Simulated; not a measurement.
# O2NaTl, r2SCAN: a self-consistent calculation at fixed positions

Program: an electronic-structure code (development build), plane waves with its own PAW datasets. The cell is strained, with displaced atoms. It was generated, and needn't be a real material.

## Input

Lengths are in Å, energies in eV and positions fractional. Keys for the starting density, mixing and convergence are left out.

```yaml
crystal:
  lattice:
    - [1.734557, 2.948165, -0.068312]
    - [-1.751135, 2.957737, -0.075574]
    - [0.017449, -2.105023, 5.785666]
  atoms:
    - { symbol: O, position: [0.230283, 0.337534, 0.725802] }
    - { symbol: O, position: [0.699656, 0.744355, 0.236796] }
    - { symbol: Na, position: [0.518564, 0.435171, 0.479323] }
    - { symbol: Tl, position: [0.004179, 0.041754, 0.054835] }
kpoints:
  mp_grid: { grid: [6, 6, 3], shift: [0.5, 0.5, 0.5] }
magnetization:
  spin_polarized: false
scf:
  occupations: { method: fermi_dirac, width: 0.0833 }
  lower_state_search: "off"
hamiltonian:
  pseudopotentials: { kind: paw }
  xc: r2scan
basis:
  ecutwfc: 500
```

## Result

- Free energy: -14082.3873 eV per cell, -3520.5968 eV per atom (its zero depends on the PAW datasets)
- Energy extrapolated to zero smearing: -14082.3801 eV per cell
- Valence electrons: 34
- k-points at the start of the run: 54
- Spin: not polarised

Electrons near each atom are the smooth valence density's integral over a sphere (radii in Å: O 0.95, Na 1.40, Tl 1.40). The spheres may overlap, only waves up to 11 Å⁻¹ are summed, and the values aren't ionic charges.

| Atom | Electrons |
|---|---|
| O 1 | 5.44 |
| O 2 | 5.64 |
| Na 3 | 8.47 |
| Tl 4 | 11.20 |

Long-wave Fourier components of the smooth valence density, as the integral over the cell of the density times exp(-iG·r), in electrons:

| h k l | d, Å | Re | Im |
|---|---|---|---|
| 0 0 1 | 5.733 | 1.52 | -4.47 |
| 0 1 0 | 2.949 | -2.04 | -3.69 |
| 1 0 0 | 2.939 | -0.68 | 0.47 |
| 1 1 -1 | 2.932 | 3.79 | -1.29 |
| 0 0 2 | 2.866 | 2.91 | -4.52 |
| 0 1 -1 | 2.865 | 5.13 | 5.35 |
| 1 0 -1 | 2.846 | 3.94 | -0.46 |
| 1 1 0 | 2.750 | 4.39 | 0.35 |
| 1 1 -2 | 2.489 | 17.9 | 0.56 |
| 1 0 1 | 2.433 | 18.2 | 0.60 |
| 0 1 1 | 2.433 | 16.9 | -1.02 |
| 0 1 -2 | 2.296 | 0.87 | -0.03 |
| 1 0 -2 | 2.282 | -0.41 | 5.12 |
| 1 1 1 | 2.188 | -3.81 | -5.19 |

This state isn't known to be the ground state.
